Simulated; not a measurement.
# CsO8, a composed functional: a self-consistent calculation at fixed positions

Program: an electronic-structure code (development build), plane waves with its own PAW datasets. The system is an isolated atom, molecule or cluster in a periodic box.

## Input

Lengths are in Å, energies in eV and positions fractional. Keys for the starting density, mixing and convergence are left out.

```yaml
crystal:
  lattice:
    - [14.284692, 0.0, 0.0]
    - [0.0, 13.41291, 0.0]
    - [0.0, 0.0, 14.133663]
  atoms:
    - { symbol: Cs, position: [0.529513385, 0.47730584, 0.504412787], spin: 0.1111 }
    - { symbol: O, position: [0.468296166, 0.385858425, 0.332833804], spin: 0.1111 }
    - { symbol: O, position: [0.469627208, 0.621205707, 0.36269508], spin: 0.1111 }
    - { symbol: O, position: [0.627637515, 0.544473958, 0.333183254], spin: 0.1111 }
    - { symbol: O, position: [0.594140767, 0.335353901, 0.644783999], spin: 0.1111 }
    - { symbol: O, position: [0.664438335, 0.332748075, 0.429029656], spin: 0.1111 }
    - { symbol: O, position: [0.434749611, 0.406638543, 0.667166196], spin: 0.1111 }
    - { symbol: O, position: [0.335561665, 0.481706627, 0.486659172], spin: 0.1111 }
    - { symbol: O, position: [0.612266331, 0.667251925, 0.527065922], spin: 0.1111 }
kpoints:
  mp_grid: { grid: [1, 1, 1], shift: [0.0, 0.0, 0.0] }
magnetization:
  spin_polarized: true
scf:
  occupations: { method: fermi_dirac }
hamiltonian:
  pseudopotentials: { kind: paw }
  xc: { exchange: rpw86, correlation: pbe }
basis:
  ecutwfc: 420
```

## Result

- Free energy: -10273.0531 eV per cell, -1141.4503 eV per atom (its zero depends on the PAW datasets)
- Energy extrapolated to zero smearing: -10272.9671 eV per cell
- Valence electrons: 57
- k-points at the start of the run: 1
- Spin: collinear
- Total spin moment of the cell: about 15.0 μB

Electrons near each atom are the smooth valence density's integral over a sphere (radii in Å: Cs 1.40, O 0.95). The spheres may overlap, only waves up to 11 Å⁻¹ are summed, and the values aren't ionic charges. The spin moments are the program's own, from other spheres that don't overlap.

| Atom | Electrons | Spin moment, μB |
|---|---|---|
| Cs 1 | 6.66 | 0.14 |
| O 2 | 5.06 | 1.79 |
| O 3 | 5.06 | 1.75 |
| O 4 | 5.05 | 1.76 |
| O 5 | 5.07 | 1.71 |
| O 6 | 5.06 | 1.81 |
| O 7 | 5.07 | 1.71 |
| O 8 | 5.07 | 1.76 |
| O 9 | 5.07 | 1.77 |

Long-wave Fourier components of the smooth valence density, as its integral over the cell times exp(-iG·r), in electrons:

| h k l | d, Å | Re | Im |
|---|---|---|---|
| 1 0 0 | 14.285 | -44.9 | 8.24 |
| 0 0 1 | 14.134 | -41.7 | -6.81 |
| 0 1 0 | 13.413 | -42.3 | -8.38 |
| 1 0 1 | 10.047 | 34.3 | -1.39 |
| 1 0 -1 | 10.047 | 29.6 | -11.3 |
| 1 1 0 | 9.778 | 34.5 | 3.12 |
| 1 -1 0 | 9.778 | 32.4 | -8.80 |
| 0 1 1 | 9.729 | 35.7 | 10.8 |
| 0 1 -1 | 9.729 | 26.0 | -1.91 |
| 1 1 1 | 8.041 | -32.3 | -5.90 |
| 1 1 -1 | 8.041 | -17.2 | 3.85 |
| 1 -1 1 | 8.041 | -20.9 | -0.33 |
| 1 -1 -1 | 8.041 | -24.9 | 8.71 |
| 2 0 0 | 7.142 | 18.3 | -10.5 |

This state isn't known to be the ground state.
